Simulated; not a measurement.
# InBr4, a composed functional: a self-consistent calculation at fixed positions

Program: an electronic-structure code (development build), plane waves with its own PAW datasets. The system is an isolated atom, molecule or cluster in a periodic box.

## Input

Lengths are in Å, energies in eV and positions fractional. Keys for the starting density, mixing and convergence are left out.

```yaml
crystal:
  lattice:
    - [13.104565, 0.0, 0.0]
    - [0.0, 11.164758, 0.0]
    - [0.0, 0.0, 12.644259]
  atoms:
    - { symbol: In, position: [0.487305459, 0.496849255, 0.489204135] }
    - { symbol: Br, position: [0.683788374, 0.458544886, 0.395589465] }
    - { symbol: Br, position: [0.431052726, 0.628848578, 0.32772309] }
    - { symbol: Br, position: [0.316211626, 0.539410162, 0.593447169] }
    - { symbol: Br, position: [0.56083229, 0.371151422, 0.67227691] }
kpoints:
  mp_grid: { grid: [1, 1, 1], shift: [0.0, 0.0, 0.0] }
magnetization:
  spin_polarized: true
scf:
  occupations: { method: fermi_dirac }
hamiltonian:
  pseudopotentials: { kind: paw }
  xc: { exchange: { slater: 0.85, b88: 0.15 }, correlation: pbe }
basis:
  ecutwfc: 420
```

## Result

- Free energy: -16133.5575 eV per cell, -3226.7115 eV per atom (its zero depends on the PAW datasets)
- Energy extrapolated to zero smearing: -16133.4465 eV per cell
- Valence electrons: 41
- k-points at the start of the run: 1
- Spin: collinear
- Total spin moment of the cell: about 0.5 μB

Electrons near each atom are the smooth valence density's integral over a sphere (radii in Å: In 1.40, Br 1.40). The spheres may overlap, only waves up to 11 Å⁻¹ are summed, and the values aren't ionic charges. The spin moments are the program's own, from other spheres that don't overlap.

| Atom | Electrons | Spin moment, μB |
|---|---|---|
| In 1 | 11.19 | 0.00 |
| Br 2 | 5.85 | 0.12 |
| Br 3 | 5.92 | 0.04 |
| Br 4 | 5.91 | 0.05 |
| Br 5 | 5.84 | 0.14 |

Long-wave Fourier components of the smooth valence density, as its integral over the cell times exp(-iG·r), in electrons:

| h k l | d, Å | Re | Im |
|---|---|---|---|
| 1 0 0 | 13.105 | -30.0 | -1.27 |
| 0 0 1 | 12.644 | -29.4 | -1.20 |
| 0 1 0 | 11.165 | -34.0 | -0.31 |
| 1 0 1 | 9.099 | 23.7 | 2.12 |
| 1 0 -1 | 9.099 | 19.2 | 0.49 |
| 1 1 0 | 8.499 | 31.1 | 1.49 |
| 1 -1 0 | 8.499 | 18.1 | 0.81 |
| 0 1 1 | 8.369 | 31.8 | 1.34 |
| 0 1 -1 | 8.369 | 19.4 | -0.91 |
| 1 1 1 | 7.053 | -31.9 | -2.59 |
| 1 1 -1 | 7.053 | -12.9 | -0.34 |
| 1 -1 1 | 7.053 | -11.6 | -1.47 |
| 1 -1 -1 | 7.053 | -17.8 | -0.45 |
| 2 0 0 | 6.552 | 11.0 | 2.15 |

This state isn't known to be the ground state.
